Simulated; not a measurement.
# Ta4Ni2, PBEsol: a self-consistent calculation at fixed positions

Program: an electronic-structure code (development build), plane waves with its own PAW datasets. The cell is a slab in vacuum. It was generated, and needn't be a real material.

## Input

Lengths are in Å, energies in eV and positions fractional. Keys for the starting density, mixing and convergence are left out.

```yaml
crystal:
  lattice:
    - [4.994847, 0.0, 0.0]
    - [2.656217, 4.523441, 0.0]
    - [0.0, 0.0, 20.08934656]
  atoms:
    - { symbol: Ta, position: [0.588793, 0.495537, 0.42310983] }
    - { symbol: Ta, position: [0.736407, 0.194033, 0.57689017] }
    - { symbol: Ta, position: [0.092098, 0.509845, 0.50664762] }
    - { symbol: Ta, position: [0.43213, 0.815979, 0.57481163] }
    - { symbol: Ni, position: [0.086456, 0.008576, 0.46605056] }
    - { symbol: Ni, position: [0.575876, 0.998368, 0.46406299] }
kpoints:
  mp_grid: { grid: [4, 4, 1], shift: [0.5, 0.0, 0.0] }
magnetization:
  spin_polarized: false
scf:
  occupations: { method: fermi_dirac, width: 0.0357 }
  lower_state_search: "off"
hamiltonian:
  pseudopotentials: { kind: paw }
  xc: pbesol
efield:
  axis: 3
  dipole_correction: true
basis:
  ecutwfc: 420
```

## Result

- Free energy: -50827.0161 eV per cell, -8471.1694 eV per atom (its zero depends on the PAW datasets)
- Energy extrapolated to zero smearing: -50826.9936 eV per cell
- Valence electrons: 88
- k-points at the start of the run: 8
- Spin: not polarised

Electrons near each atom are the smooth valence density's integral over a sphere (radii in Å: Ta 1.40, Ni 1.38). The spheres may overlap, only waves up to 11 Å⁻¹ are summed, and the values aren't ionic charges.

| Atom | Electrons |
|---|---|
| Ta 1 | 10.91 |
| Ta 2 | 10.98 |
| Ta 3 | 10.96 |
| Ta 4 | 11.02 |
| Ni 5 | 17.80 |
| Ni 6 | 17.76 |

Long-wave Fourier components of the smooth valence density, as its integral over the cell times exp(-iG·r), in electrons:

| h k l | d, Å | Re | Im |
|---|---|---|---|
| 0 0 1 | 20.089 | -81.7 | -1.46 |
| 0 0 2 | 10.045 | 64.8 | 4.08 |
| 0 0 3 | 6.696 | -42.5 | -8.32 |
| 0 0 4 | 5.022 | 20.7 | 13.7 |
| 0 1 0 | 4.523 | 19.8 | -0.57 |
| 1 1 0 | 4.437 | 7.72 | -6.07 |
| 0 1 1 | 4.413 | -19.4 | 0.37 |
| 0 1 -1 | 4.413 | -19.2 | 0.54 |
| 1 1 1 | 4.332 | -6.21 | 5.37 |
| 1 1 -1 | 4.332 | -5.67 | 4.59 |
| 1 0 0 | 4.307 | -9.31 | 4.00 |
| 1 0 1 | 4.211 | 7.25 | -2.85 |
| 1 0 -1 | 4.211 | 7.63 | -2.89 |
| 0 1 2 | 4.125 | 18.0 | 1.41 |

This state isn't known to be the ground state.
